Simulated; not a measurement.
# O, r2SCAN: a self-consistent calculation at fixed positions

Program: an electronic-structure code (development build), plane waves with its own PAW datasets. The system is an isolated atom, molecule or cluster in a periodic box.

## Input

Lengths are in Å, energies in eV and positions fractional. Keys for the starting density, mixing and convergence are left out.

```yaml
crystal:
  lattice:
    - [8.184981, 0.0, 0.0]
    - [0.0, 8.184981, 0.0]
    - [0.0, 0.0, 8.184981]
  atoms:
    - { symbol: O, position: [0.5, 0.5, 0.5], spin: 3.0 }
kpoints:
  mp_grid: { grid: [1, 1, 1], shift: [0.0, 0.0, 0.0] }
magnetization:
  spin_polarized: true
scf:
  occupations: { method: gaussian, width: 0.0857 }
hamiltonian:
  pseudopotentials: { kind: paw }
  xc: r2scan
basis:
  ecutwfc: 500
total_charge: 1
```

## Result

- Free energy: -552.0496 eV per cell, -552.0496 eV per atom (its zero depends on the PAW datasets)
- Energy extrapolated to zero smearing: -552.0496 eV per cell
- Valence electrons: 5
- k-points at the start of the run: 1
- Spin: collinear
- Total spin moment of the cell: about 3.0 μB

Electrons near each atom are the smooth valence density's integral over a sphere (radii in Å: O 0.95). The spheres may overlap, only waves up to 11 Å⁻¹ are summed, and the values aren't ionic charges. The spin moments are the program's own, from other spheres that don't overlap.

| Atom | Electrons | Spin moment, μB |
|---|---|---|
| O 1 | 4.50 | 3.00 |

Long-wave Fourier components of the smooth valence density, as its integral over the cell times exp(-iG·r), in electrons:

| h k l | d, Å | Re | Im |
|---|---|---|---|
| 0 0 1 | 8.185 | -4.80 | 0.00 |
| 0 1 0 | 8.185 | -4.80 | 0.00 |
| 1 0 0 | 8.185 | -4.80 | 0.00 |
| 0 1 1 | 5.788 | 4.62 | 0.00 |
| 0 1 -1 | 5.788 | 4.62 | 0.00 |
| 1 0 1 | 5.788 | 4.62 | 0.00 |
| 1 0 -1 | 5.788 | 4.62 | 0.00 |
| 1 1 0 | 5.788 | 4.62 | 0.00 |
| 1 -1 0 | 5.788 | 4.62 | 0.00 |
| 1 1 1 | 4.726 | -4.44 | 0.00 |
| 1 1 -1 | 4.726 | -4.44 | 0.00 |
| 1 -1 1 | 4.726 | -4.44 | 0.00 |
| 1 -1 -1 | 4.726 | -4.44 | 0.00 |
| 0 0 2 | 4.093 | 4.27 | 0.00 |

This state isn't known to be the ground state.
